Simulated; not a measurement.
# Ba2CrMoO6, a composed functional: a self-consistent calculation at fixed positions

Program: an electronic-structure code (development build), plane waves with its own PAW datasets. The cell is a known structure type with other elements put in, at an estimated volume. It was generated, and needn't be a real material.

## Input

Lengths are in Å, energies in eV and positions fractional. Keys for the starting density, mixing and convergence are left out.

```yaml
crystal:
  lattice:
    - [0.0, 4.097541, 4.097541]
    - [4.097541, 0.0, 4.097541]
    - [4.097541, 4.097541, 0.0]
  atoms:
    - { symbol: Ba, position: [0.25, 0.25, 0.25] }
    - { symbol: Ba, position: [0.75, 0.75, 0.75] }
    - { symbol: Cr, position: [0.5, 0.5, 0.5] }
    - { symbol: Mo, position: [0.0, 0.0, 0.0] }
    - { symbol: O, position: [0.7568, 0.2432, 0.2432] }
    - { symbol: O, position: [0.2432, 0.7568, 0.2432] }
    - { symbol: O, position: [0.2432, 0.7568, 0.7568] }
    - { symbol: O, position: [0.7568, 0.2432, 0.7568] }
    - { symbol: O, position: [0.2432, 0.2432, 0.7568] }
    - { symbol: O, position: [0.7568, 0.7568, 0.2432] }
kpoints:
  mp_grid: { grid: [2, 2, 2], shift: [0, 0, 0] }
magnetization:
  spin_polarized: false
scf:
  occupations: { method: gaussian, width: 0.0391 }
hamiltonian:
  pseudopotentials: { kind: paw }
  xc: { preset: r2scan0, exx: 0.328 }
basis:
  ecutwfc: 500
```

## Result

The hybrid ran on the mesh above. Its free energy and density were then corrected to a 4×4×4 mesh, by adding the change that an r2SCAN run showed between the two meshes.

- Free energy: -23690.1825 eV per cell, -2369.0183 eV per atom (its zero depends on the PAW datasets)
- Valence electrons: 84
- k-points at the start of the run: 3
- Spin: not polarised

Electrons near each atom are the smooth valence density's integral over a sphere (radii in Å: Ba 1.40, Cr 1.40, Mo 1.40, O 0.95). The spheres may overlap, only waves up to 11 Å⁻¹ are summed, and the values aren't ionic charges.

| Atom | Electrons |
|---|---|
| Ba 1 | 7.35 |
| Ba 2 | 7.35 |
| Cr 3 | 13.35 |
| Mo 4 | 13.07 |
| O 5 | 5.73 |
| O 6 | 5.73 |
| O 7 | 5.73 |
| O 8 | 5.73 |
| O 9 | 5.73 |
| O 10 | 5.73 |

Long-wave Fourier components of the smooth valence density, as its integral over the cell times exp(-iG·r), in electrons:

| h k l | d, Å | Re | Im |
|---|---|---|---|
| 0 0 1 | 4.731 | 0.28 | 0.00 |
| 0 1 0 | 4.731 | 0.28 | 0.00 |
| 1 0 0 | 4.731 | 0.28 | 0.00 |
| 1 1 1 | 4.731 | 0.28 | 0.00 |
| 0 1 1 | 4.098 | 20.2 | 0.00 |
| 1 0 1 | 4.098 | 20.2 | 0.00 |
| 1 1 0 | 4.098 | 20.2 | 0.00 |
| 0 1 -1 | 2.897 | 13.7 | 0.00 |
| 1 0 -1 | 2.897 | 13.7 | 0.00 |
| 1 1 2 | 2.897 | 13.7 | 0.00 |
| 1 2 1 | 2.897 | 13.7 | 0.00 |
| 1 -1 0 | 2.897 | 13.7 | 0.00 |
| 2 1 1 | 2.897 | 13.7 | 0.00 |
| 0 1 2 | 2.471 | -2.46 | 0.00 |

This state isn't known to be the ground state.
